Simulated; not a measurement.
# Li2Sb4, PBE: a self-consistent calculation at fixed positions

Program: an electronic-structure code (development build), plane waves with its own PAW datasets. The cell is a known structure type with other elements put in, at an estimated volume. It was generated, and needn't be a real material.

## Input

Lengths are in Å, energies in eV and positions fractional. Keys for the starting density, mixing and convergence are left out.

```yaml
crystal:
  lattice:
    - [0.0, 2.764323, 4.72298]
    - [0.0, -2.764323, 4.72298]
    - [4.871363, 2.764323, 0.0]
  atoms:
    - { symbol: Li, position: [0.0, 0.0, 0.0] }
    - { symbol: Li, position: [0.25, 0.25, 0.5] }
    - { symbol: Sb, position: [0.667, 0.333, 0.666] }
    - { symbol: Sb, position: [0.333, 0.667, 0.334] }
    - { symbol: Sb, position: [0.583, 0.917, 0.834] }
    - { symbol: Sb, position: [0.917, 0.583, 0.166] }
kpoints:
  mp_grid: { grid: [4, 4, 4], shift: [0.0, 0.0, 0.0] }
magnetization:
  spin_polarized: false
scf:
  occupations: { method: gaussian, width: 0.1229 }
  lower_state_search: "off"
hamiltonian:
  pseudopotentials: { kind: paw }
  xc: pbe
basis:
  ecutwfc: 420
```

## Result

- Free energy: -26347.3034 eV per cell, -4391.2172 eV per atom (its zero depends on the PAW datasets)
- Energy extrapolated to zero smearing: -26347.2940 eV per cell
- Valence electrons: 66
- k-points at the start of the run: 18
- Spin: not polarised

Electrons near each atom are the smooth valence density's integral over a sphere (radii in Å: Li 1.40, Sb 1.40). The spheres may overlap, only waves up to 11 Å⁻¹ are summed, and the values aren't ionic charges.

| Atom | Electrons |
|---|---|
| Li 1 | 2.71 |
| Li 2 | 2.71 |
| Sb 3 | 13.13 |
| Sb 4 | 13.13 |
| Sb 5 | 13.13 |
| Sb 6 | 13.13 |

Long-wave Fourier components of the smooth valence density, as its integral over the cell times exp(-iG·r), in electrons:

| h k l | d, Å | Re | Im |
|---|---|---|---|
| 0 1 0 | 4.285 | -8.95 | 8.95 |
| 0 1 -1 | 4.285 | -8.95 | -8.95 |
| 1 0 0 | 4.285 | -8.95 | 8.95 |
| 1 0 1 | 4.285 | -8.95 | -8.95 |
| 1 1 1 | 3.391 | -15.7 | 0.00 |
| 1 1 -1 | 3.391 | -15.7 | 0.00 |
| 0 1 1 | 2.685 | 17.8 | 17.8 |
| 0 1 -2 | 2.685 | 17.8 | -17.8 |
| 1 0 2 | 2.685 | 17.8 | -17.8 |
| 1 0 -1 | 2.685 | 17.8 | 17.8 |
| 1 2 0 | 2.634 | -6.21 | -6.21 |
| 1 2 -1 | 2.634 | -6.21 | 6.21 |
| 2 1 0 | 2.634 | -6.21 | -6.21 |
| 2 1 1 | 2.634 | -6.21 | 6.21 |

This state isn't known to be the ground state.
